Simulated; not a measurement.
# Sn2S2Ni3, a composed functional: a self-consistent calculation at fixed positions

Program: an electronic-structure code (development build), plane waves with its own PAW datasets. The cell is a slab in vacuum. It was generated, and needn't be a real material.

## Input

Lengths are in Å, energies in eV and positions fractional. Keys for the starting density, mixing and convergence are left out.

```yaml
crystal:
  lattice:
    - [5.368635, 0.0, 0.0]
    - [2.628512, -4.680698, 0.0]
    - [0.0, 0.0, 20.19918284]
  atoms:
    - { symbol: Sn, position: [0.784337, 0.786724, 0.57766648] }
    - { symbol: S, position: [0.402718, 0.414304, 0.51382629] }
    - { symbol: S, position: [0.821653, 0.841527, 0.4208091] }
    - { symbol: Sn, position: [0.10014, 0.120035, 0.46602026] }
    - { symbol: Ni, position: [0.600134, 0.613881, 0.46656686], spin: 2.0 }
    - { symbol: Ni, position: [0.784732, 0.28163, 0.57793936], spin: -2.0 }
    - { symbol: Ni, position: [0.299924, 0.778011, 0.5791909], spin: 2.0 }
kpoints:
  mp_grid: { grid: [4, 4, 1], shift: [0.5, 0.5, 0.0] }
magnetization:
  spin_polarized: true
scf:
  occupations: { method: fermi_dirac }
hamiltonian:
  pseudopotentials: { kind: paw }
  xc:
    exchange: { pbe: { weight: 1.0, kappa: 0.987, mu: 0.1132 } }
    correlation: pbe
efield:
  axis: 3
  dipole_correction: true
basis:
  ecutwfc: 420
```

## Result

- Free energy: -31010.5882 eV per cell, -4430.0840 eV per atom (its zero depends on the PAW datasets)
- Energy extrapolated to zero smearing: -31010.4832 eV per cell
- Valence electrons: 94
- k-points at the start of the run: 8
- Spin: collinear, with every site's spin moment under 0.01 μB

Electrons near each atom are the smooth valence density's integral over a sphere (radii in Å: Sn 1.40, S 1.32, Ni 1.38). The spheres may overlap, only waves up to 11 Å⁻¹ are summed, and the values aren't ionic charges.

| Atom | Electrons |
|---|---|
| Sn 1 | 12.17 |
| S 2 | 5.51 |
| S 3 | 5.11 |
| Sn 4 | 12.11 |
| Ni 5 | 17.87 |
| Ni 6 | 17.56 |
| Ni 7 | 17.59 |

Long-wave Fourier components of the smooth valence density, as its integral over the cell times exp(-iG·r), in electrons:

| h k l | d, Å | Re | Im |
|---|---|---|---|
| 0 0 1 | 20.199 | -85.7 | 14.4 |
| 0 0 2 | 10.100 | 63.1 | -23.8 |
| 0 0 3 | 6.733 | -33.1 | 24.8 |
| 0 0 4 | 5.050 | 3.70 | -17.2 |
| 1 0 0 | 4.681 | -4.85 | 15.3 |
| 0 1 0 | 4.681 | -3.28 | 15.0 |
| 1 1 0 | 4.633 | 23.7 | -27.6 |
| 1 0 1 | 4.560 | 2.76 | -13.5 |
| 1 0 -1 | 4.560 | 7.37 | -13.5 |
| 0 1 1 | 4.560 | 1.25 | -12.7 |
| 0 1 -1 | 4.560 | 6.21 | -13.6 |
| 1 1 1 | 4.516 | -21.1 | 35.2 |
| 1 1 -1 | 4.516 | -21.9 | 17.3 |
| 1 0 2 | 4.247 | -1.68 | 8.31 |

This state isn't known to be the ground state.
